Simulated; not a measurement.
# BaMg2Li2Si2, PBE: a self-consistent calculation at fixed positions

Program: an electronic-structure code (development build), plane waves with its own PAW datasets. The cell is strained, with displaced atoms. It was generated, and needn't be a real material.

## Input

Lengths are in Å, energies in eV and positions fractional. Keys for the starting density, mixing and convergence are left out.

```yaml
crystal:
  lattice:
    - [2.268802, 3.97976, -0.067417]
    - [-2.377259, 4.042378, -0.024938]
    - [-2.421686, 1.267183, 8.524844]
  atoms:
    - { symbol: Ba, position: [0.970956, 0.03331, 0.001469] }
    - { symbol: Mg, position: [0.868019, 0.239319, 0.594164] }
    - { symbol: Mg, position: [0.120278, 0.726885, 0.416649] }
    - { symbol: Li, position: [0.449475, 0.117229, 0.278459] }
    - { symbol: Li, position: [0.573955, 0.836947, 0.713226] }
    - { symbol: Si, position: [0.75844, 0.476775, 0.275421] }
    - { symbol: Si, position: [0.226989, 0.529668, 0.72562] }
kpoints:
  mp_grid: { grid: [5, 5, 2], shift: [0.0, 0.0, 0.0] }
magnetization:
  spin_polarized: false
scf:
  occupations: { method: fermi_dirac }
  lower_state_search: "off"
hamiltonian:
  pseudopotentials: { kind: paw }
  xc: pbe
basis:
  ecutwfc: 420
```

## Result

- Free energy: -11480.1549 eV per cell, -1640.0221 eV per atom (its zero depends on the PAW datasets)
- Energy extrapolated to zero smearing: -11480.1357 eV per cell
- Valence electrons: 44
- k-points at the start of the run: 26
- Spin: not polarised

Electrons near each atom are the smooth valence density's integral over a sphere (radii in Å: Ba 1.40, Mg 1.40, Li 1.40, Si 1.40). The spheres may overlap, only waves up to 11 Å⁻¹ are summed, and the values aren't ionic charges.

| Atom | Electrons |
|---|---|
| Ba 1 | 7.37 |
| Mg 2 | 8.96 |
| Mg 3 | 8.96 |
| Li 4 | 2.75 |
| Li 5 | 2.77 |
| Si 6 | 3.17 |
| Si 7 | 3.22 |

Long-wave Fourier components of the smooth valence density, as its integral over the cell times exp(-iG·r), in electrons:

| h k l | d, Å | Re | Im |
|---|---|---|---|
| 0 0 1 | 8.516 | -9.68 | 0.43 |
| 0 0 2 | 4.258 | 4.16 | -0.77 |
| 0 1 1 | 4.019 | 10.2 | -1.16 |
| 1 1 0 | 3.975 | 12.5 | 1.15 |
| 1 0 0 | 3.908 | 12.6 | 1.64 |
| 0 1 0 | 3.870 | 2.98 | -0.61 |
| 1 0 -1 | 3.823 | -0.13 | 0.26 |
| 1 1 1 | 3.800 | 0.70 | -0.33 |
| 0 1 2 | 3.438 | -7.46 | -1.77 |
| 1 1 -1 | 3.433 | -8.02 | -2.60 |
| 1 0 1 | 3.331 | -8.26 | 0.82 |
| 1 0 -2 | 3.179 | 2.12 | -0.04 |
| 0 1 -1 | 3.175 | -0.23 | -1.48 |
| 1 1 2 | 3.118 | 1.51 | -0.27 |

This state isn't known to be the ground state.
